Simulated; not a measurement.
# HgBrFe4Sb4, a composed functional: a self-consistent calculation at fixed positions

Program: an electronic-structure code (development build), plane waves with its own PAW datasets. The cell is a stack of two films. It was generated, and needn't be a real material.

## Input

Lengths are in Å, energies in eV and positions fractional. Keys for the starting density, mixing and convergence are left out.

```yaml
crystal:
  lattice:
    - [4.128428, -0.031342, 0.056751]
    - [2.091355, -3.543593, 0.021725]
    - [0.190608, 0.025791, 14.231485]
  atoms:
    - { symbol: Hg, position: [0.520521, 0.121295, 0.066089] }
    - { symbol: Br, position: [0.19622, 0.795238, 0.192202] }
    - { symbol: Fe, position: [0.579511, 0.109225, 0.302857] }
    - { symbol: Fe, position: [0.597348, 0.116001, 0.661073] }
    - { symbol: Fe, position: [0.581794, 0.111164, 0.479106] }
    - { symbol: Fe, position: [0.565943, 0.119806, 0.831258] }
    - { symbol: Sb, position: [0.919262, 0.449324, 0.388036] }
    - { symbol: Sb, position: [0.936859, 0.419681, 0.743907] }
    - { symbol: Sb, position: [0.256745, 0.761774, 0.566443] }
    - { symbol: Sb, position: [0.234343, 0.795578, 0.915216] }
kpoints:
  mp_grid: { grid: [5, 5, 2], shift: [0.5, 0.0, 0.5] }
magnetization:
  spin_polarized: false
scf:
  occupations: { method: fermi_dirac }
  lower_state_search: "off"
hamiltonian:
  pseudopotentials: { kind: paw }
  xc: { exchange: { b88: 0.27, pbe: 0.73 }, correlation: lyp }
basis:
  ecutwfc: 420
```

## Result

- Free energy: -60469.7257 eV per cell, -6046.9726 eV per atom (its zero depends on the PAW datasets)
- Energy extrapolated to zero smearing: -60469.4858 eV per cell
- Valence electrons: 151
- k-points at the start of the run: 25
- Spin: not polarised

Electrons near each atom are the smooth valence density's integral over a sphere (radii in Å: Hg 1.40, Br 1.40, Fe 1.40, Sb 1.40). The spheres may overlap, only waves up to 11 Å⁻¹ are summed, and the values aren't ionic charges.

| Atom | Electrons |
|---|---|
| Hg 1 | 18.55 |
| Br 2 | 6.07 |
| Fe 3 | 15.49 |
| Fe 4 | 15.89 |
| Fe 5 | 15.83 |
| Fe 6 | 15.86 |
| Sb 7 | 13.23 |
| Sb 8 | 13.26 |
| Sb 9 | 13.21 |
| Sb 10 | 13.14 |

Long-wave Fourier components of the smooth valence density, as its integral over the cell times exp(-iG·r), in electrons:

| h k l | d, Å | Re | Im |
|---|---|---|---|
| 0 0 1 | 14.227 | -13.6 | 14.4 |
| 0 0 2 | 7.114 | 0.47 | 9.02 |
| 0 0 3 | 4.742 | 3.07 | -9.00 |
| 1 1 0 | 3.586 | -15.3 | 40.0 |
| 0 0 4 | 3.557 | -6.45 | -14.4 |
| 1 0 0 | 3.539 | -37.7 | 11.4 |
| 0 1 0 | 3.528 | 34.1 | -27.4 |
| 1 1 1 | 3.495 | 4.10 | 4.88 |
| 1 1 -1 | 3.460 | 1.82 | -6.42 |
| 1 0 1 | 3.455 | -1.97 | -10.7 |
| 0 1 -1 | 3.427 | 6.46 | 5.17 |
| 0 1 1 | 3.421 | 4.98 | 4.44 |
| 1 0 -1 | 3.414 | -5.65 | -13.4 |
| 1 1 2 | 3.231 | 16.6 | -3.34 |

This state isn't known to be the ground state.
